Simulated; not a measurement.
# Ho2O4Br2Sr2, PBE: a self-consistent calculation at fixed positions

Program: an electronic-structure code (development build), plane waves with its own PAW datasets. The cell is a known structure type with other elements put in, then strained and with its atoms displaced. It was generated, and needn't be a real material.

## Input

Lengths are in Å, energies in eV and positions fractional. Keys for the starting density, mixing and convergence are left out.

```yaml
crystal:
  lattice:
    - [5.643985, -0.12345, -0.038514]
    - [2.959242, -6.159175, -0.018622]
    - [0.037702, 0.000559, -5.500575]
  atoms:
    - { symbol: Ho, position: [0.086324, 0.835614, 0.752861] }
    - { symbol: Ho, position: [0.924498, 0.160667, 0.245397] }
    - { symbol: O, position: [0.250457, 0.996658, 0.000655] }
    - { symbol: O, position: [0.76086, 0.99533, 0.493946] }
    - { symbol: O, position: [0.754045, 0.996196, 0.999924] }
    - { symbol: O, position: [0.249419, 0.99675, 0.497213] }
    - { symbol: Br, position: [0.745291, 0.506708, 0.75639] }
    - { symbol: Br, position: [0.249152, 0.489069, 0.25255] }
    - { symbol: Sr, position: [0.396467, 0.207692, 0.74817] }
    - { symbol: Sr, position: [0.606206, 0.79347, 0.249531] }
kpoints:
  mp_grid: { grid: [4, 3, 3], shift: [0.0, 0.0, 0.5] }
magnetization:
  spin_polarized: false
scf:
  occupations: { method: fermi_dirac }
  lower_state_search: "off"
hamiltonian:
  pseudopotentials: { kind: paw }
  xc: pbe
basis:
  ecutwfc: 420
```

## Result

- Free energy: -37574.3678 eV per cell, -3757.4368 eV per atom (its zero depends on the PAW datasets)
- Energy extrapolated to zero smearing: -37573.6769 eV per cell
- Valence electrons: 100
- k-points at the start of the run: 19
- Spin: not polarised

Electrons near each atom are the smooth valence density's integral over a sphere (radii in Å: Ho 1.40, O 0.95, Br 1.40, Sr 1.40). The spheres may overlap, only waves up to 11 Å⁻¹ are summed, and the values aren't ionic charges.

| Atom | Electrons |
|---|---|
| Ho 1 | 19.16 |
| Ho 2 | 19.18 |
| O 3 | 5.72 |
| O 4 | 5.69 |
| O 5 | 5.70 |
| O 6 | 5.71 |
| Br 7 | 6.11 |
| Br 8 | 6.11 |
| Sr 9 | 8.23 |
| Sr 10 | 8.28 |

Long-wave Fourier components of the smooth valence density, as its integral over the cell times exp(-iG·r), in electrons:

| h k l | d, Å | Re | Im |
|---|---|---|---|
| 0 1 0 | 6.093 | 35.3 | 0.62 |
| 0 0 1 | 5.500 | 0.90 | -0.35 |
| 1 1 0 | 5.207 | 18.8 | -0.56 |
| 1 0 0 | 5.034 | 19.3 | -0.94 |
| 0 1 -1 | 4.084 | 15.9 | 0.60 |
| 0 1 1 | 4.081 | -15.4 | -0.75 |
| 1 1 1 | 3.805 | -13.6 | 0.31 |
| 1 1 -1 | 3.758 | 14.4 | -1.05 |
| 1 0 1 | 3.737 | 14.6 | -0.36 |
| 1 0 -1 | 3.690 | -13.7 | 1.07 |
| 1 2 0 | 3.368 | 6.06 | -0.04 |
| 1 -1 0 | 3.229 | 6.06 | -0.09 |
| 0 2 0 | 3.046 | 3.49 | 0.80 |
| 1 2 1 | 2.882 | -40.2 | 0.11 |

This state isn't known to be the ground state.
